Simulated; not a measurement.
# YPd2Si2, a composed functional: a self-consistent calculation at fixed positions

Program: an electronic-structure code (development build), plane waves with its own PAW datasets. The cell is a slab in vacuum. It was generated, and needn't be a real material.

## Input

Lengths are in Å, energies in eV and positions fractional. Keys for the starting density, mixing and convergence are left out.

```yaml
crystal:
  lattice:
    - [4.110815, 0.0, 0.0]
    - [0.100558, 4.026381, 0.0]
    - [0.0, 0.0, 16.905973]
  atoms:
    - { symbol: "Y", position: [0.121718, 0.074183, 0.035256], spin: 0.0 }
    - { symbol: Pd, position: [0.068281, 0.578262, 0.180755], spin: 1.0 }
    - { symbol: Pd, position: [0.550511, 0.067339, 0.17989], spin: 1.0 }
    - { symbol: Si, position: [0.52088, 0.520628, 0.118923], spin: 0.0 }
    - { symbol: Si, position: [0.020399, 0.001055, 0.25276], spin: 0.0 }
kpoints:
  mp_grid: { grid: [5, 5, 1], shift: [0.5, 0.0, 0.0] }
magnetization:
  spin_polarized: true
scf:
  occupations: { method: fermi_dirac }
hamiltonian:
  pseudopotentials: { kind: paw }
  xc: { exchange: r2scan, correlation: pbesol }
basis:
  ecutwfc: 500
```

## Result

- Free energy: -19135.8626 eV per cell, -3827.1725 eV per atom (its zero depends on the PAW datasets)
- Energy extrapolated to zero smearing: -19135.8150 eV per cell
- Valence electrons: 55
- k-points at the start of the run: 13
- Spin: collinear
- Total spin moment of the cell: about 0.5 μB

Electrons near each atom are the smooth valence density's integral over a sphere (radii in Å: Y 1.40, Pd 1.40, Si 1.40). The spheres may overlap, only waves up to 11 Å⁻¹ are summed, and the values aren't ionic charges. The spin moments are the program's own, from other spheres that don't overlap.

| Atom | Electrons | Spin moment, μB |
|---|---|---|
| Y 1 | 8.75 | 0.08 |
| Pd 2 | 17.89 | 0.01 |
| Pd 3 | 17.85 | 0.00 |
| Si 4 | 4.32 | 0.00 |
| Si 5 | 3.71 | 0.01 |

Long-wave Fourier components of the smooth valence density, as its integral over the cell times exp(-iG·r), in electrons:

| h k l | d, Å | Re | Im |
|---|---|---|---|
| 0 0 1 | 16.906 | 28.1 | -41.0 |
| 0 0 2 | 8.453 | -16.1 | -33.6 |
| 0 0 3 | 5.635 | -25.5 | 3.17 |
| 0 0 4 | 4.226 | -0.78 | 21.9 |
| 1 0 0 | 4.109 | 4.15 | -6.19 |
| 0 1 0 | 4.026 | 6.26 | -1.88 |
| 1 0 1 | 3.993 | 0.38 | -6.08 |
| 1 0 -1 | 3.993 | 5.36 | -3.80 |
| 0 1 1 | 3.917 | 4.76 | -4.58 |
| 0 1 -1 | 3.917 | 4.25 | -0.14 |
| 1 0 2 | 3.696 | -0.37 | -2.56 |
| 1 0 -2 | 3.696 | 5.35 | -3.00 |
| 0 1 2 | 3.635 | 2.57 | -4.26 |
| 0 1 -2 | 3.635 | 3.52 | -1.85 |

This state isn't known to be the ground state.
